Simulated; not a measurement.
# Ag6Dy2, PBE +U: a self-consistent calculation at fixed positions

Program: an electronic-structure code (development build), plane waves with its own PAW datasets. The cell is a known structure type with other elements put in, then strained and with its atoms displaced. It was generated, and needn't be a real material.

## Input

Lengths are in Å, energies in eV and positions fractional. Keys for the starting density, mixing and convergence are left out.

```yaml
crystal:
  lattice:
    - [3.487456, 5.052227, 0.122148]
    - [3.511696, -5.068684, -0.01018]
    - [-0.074818, -0.06003, -4.766583]
  atoms:
    - { symbol: Ag, position: [0.307522, 0.130624, 0.714881] }
    - { symbol: Ag, position: [0.716871, 0.924736, 0.306295] }
    - { symbol: Ag, position: [0.154079, 0.34326, 0.209862] }
    - { symbol: Ag, position: [0.902124, 0.726899, 0.780853] }
    - { symbol: Dy, position: [0.379313, 0.633625, 0.739894], spin: 5.0 }
    - { symbol: Dy, position: [0.665796, 0.3723, 0.225199], spin: 5.0 }
    - { symbol: Ag, position: [0.81603, 0.180977, 0.778899] }
    - { symbol: Ag, position: [0.164794, 0.844638, 0.244625] }
kpoints:
  mp_grid: { grid: [3, 3, 4], shift: [0.0, 0.5, 0.0] }
magnetization:
  spin_polarized: true
scf:
  occupations: { method: fermi_dirac }
hamiltonian:
  pseudopotentials: { kind: paw }
  xc: pbe
  hubbard:
    projectors: all-electron-ortho-atomic
    sites: [{ species: Dy, l: f, u_eff: 6.49 }]
basis:
  ecutwfc: 420
```

## Result

- Free energy: -66753.6546 eV per cell, -8344.2068 eV per atom (its zero depends on the PAW datasets)
- Energy extrapolated to zero smearing: -66753.5799 eV per cell
- Valence electrons: 154
- k-points at the start of the run: 19
- Spin: collinear
- Total spin moment of the cell: about 10.8 μB

Electrons near each atom are the smooth valence density's integral over a sphere (radii in Å: Ag 1.40, Dy 1.40). The spheres may overlap, only waves up to 11 Å⁻¹ are summed, and the values aren't ionic charges. The spin moments are the program's own, from other spheres that don't overlap.

| Atom | Electrons | Spin moment, μB |
|---|---|---|
| Ag 1 | 18.09 | 0.01 |
| Ag 2 | 18.11 | 0.01 |
| Ag 3 | 18.12 | 0.01 |
| Ag 4 | 18.12 | 0.01 |
| Dy 5 | 17.65 | 5.11 |
| Dy 6 | 17.69 | 5.09 |
| Ag 7 | 18.12 | 0.01 |
| Ag 8 | 18.08 | 0.01 |

Long-wave Fourier components of the smooth valence density, as its integral over the cell times exp(-iG·r), in electrons:

| h k l | d, Å | Re | Im |
|---|---|---|---|
| 0 1 0 | 5.769 | 7.96 | -2.92 |
| 1 0 0 | 5.740 | 8.21 | 0.49 |
| 1 -1 0 | 5.059 | 2.33 | -0.21 |
| 0 0 1 | 4.764 | 2.94 | 0.70 |
| 1 0 -1 | 3.741 | 4.12 | 4.61 |
| 0 1 -1 | 3.694 | -3.58 | -5.80 |
| 0 1 1 | 3.653 | -13.4 | -3.04 |
| 1 0 1 | 3.595 | 10.3 | -2.14 |
| 1 -1 -1 | 3.514 | -2.48 | -6.54 |
| 1 1 0 | 3.498 | 9.66 | 10.5 |
| 1 -1 1 | 3.424 | -2.54 | 1.39 |
| 1 -2 0 | 3.045 | -7.98 | -8.59 |
| 2 -1 0 | 3.032 | -5.49 | -14.5 |
| 0 2 0 | 2.885 | -24.4 | 7.58 |

This state isn't known to be the ground state. An open f shell has many self-consistent states, and a run often ends in a higher one.
